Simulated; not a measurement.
# Cd2P8, r2SCAN: a self-consistent calculation at fixed positions

Program: an electronic-structure code (development build), plane waves with its own PAW datasets. The cell is a slab in vacuum. It was generated, and needn't be a real material.

## Input

Lengths are in Å, energies in eV and positions fractional. Keys for the starting density, mixing and convergence are left out.

```yaml
crystal:
  lattice:
    - [5.180625, 0.0, 0.0]
    - [1.498468, -8.874812, 0.0]
    - [0.0, 0.0, 20.3172475]
  atoms:
    - { symbol: Cd, position: [0.879022, 0.315129, 0.57207978] }
    - { symbol: Cd, position: [0.904193, 0.802916, 0.57795925] }
    - { symbol: P, position: [0.254808, 0.902816, 0.47794973] }
    - { symbol: P, position: [0.679504, 0.069865, 0.58163624] }
    - { symbol: P, position: [0.714346, 0.351526, 0.45390871] }
    - { symbol: P, position: [0.221264, 0.552565, 0.56416486] }
    - { symbol: P, position: [0.3612, 0.506463, 0.45780086] }
    - { symbol: P, position: [0.567925, 0.143276, 0.41836376] }
    - { symbol: P, position: [0.578285, 0.734281, 0.46653105] }
    - { symbol: P, position: [0.359369, 0.112682, 0.51542838] }
kpoints:
  mp_grid: { grid: [4, 2, 1], shift: [0.0, 0.5, 0.0] }
magnetization:
  spin_polarized: false
scf:
  occupations: { method: methfessel_paxton, width: 0.1591 }
  lower_state_search: "off"
hamiltonian:
  pseudopotentials: { kind: paw }
  xc: r2scan
efield:
  axis: 3
  dipole_correction: true
  amplitude: 0.047
basis:
  ecutwfc: 500
```

## Result

- Free energy: -22604.4536 eV per cell, -2260.4454 eV per atom (its zero depends on the PAW datasets)
- Energy extrapolated to zero smearing: -22604.4500 eV per cell
- Valence electrons: 80
- k-points at the start of the run: 4
- Spin: not polarised

Electrons near each atom are the smooth valence density's integral over a sphere (radii in Å: Cd 1.40, P 1.39). The spheres may overlap, only waves up to 11 Å⁻¹ are summed, and the values aren't ionic charges.

| Atom | Electrons |
|---|---|
| Cd 1 | 18.63 |
| Cd 2 | 18.70 |
| P 3 | 4.65 |
| P 4 | 4.58 |
| P 5 | 4.69 |
| P 6 | 4.26 |
| P 7 | 4.54 |
| P 8 | 4.31 |
| P 9 | 4.42 |
| P 10 | 4.82 |

Long-wave Fourier components of the smooth valence density, as the integral over the cell of the density times exp(-iG·r), in electrons:

| h k l | d, Å | Re | Im |
|---|---|---|---|
| 0 0 1 | 20.317 | -72.1 | 15.9 |
| 0 0 2 | 10.159 | 51.2 | -27.2 |
| 0 1 0 | 8.875 | 0.71 | -2.75 |
| 0 1 1 | 8.133 | -1.91 | 2.84 |
| 0 1 -1 | 8.133 | 1.13 | 1.98 |
| 0 0 3 | 6.772 | -23.7 | 30.9 |
| 0 1 2 | 6.684 | 1.91 | -2.27 |
| 0 1 -2 | 6.684 | -2.49 | -0.88 |
| 0 1 3 | 5.384 | -0.82 | 1.34 |
| 0 1 -3 | 5.384 | 2.40 | -0.12 |
| 1 0 0 | 5.108 | 14.1 | 18.8 |
| 0 0 4 | 5.079 | -2.42 | -26.7 |
| 1 0 1 | 4.954 | -20.7 | -2.10 |
| 1 0 -1 | 4.954 | -3.36 | -30.1 |

This state isn't known to be the ground state.
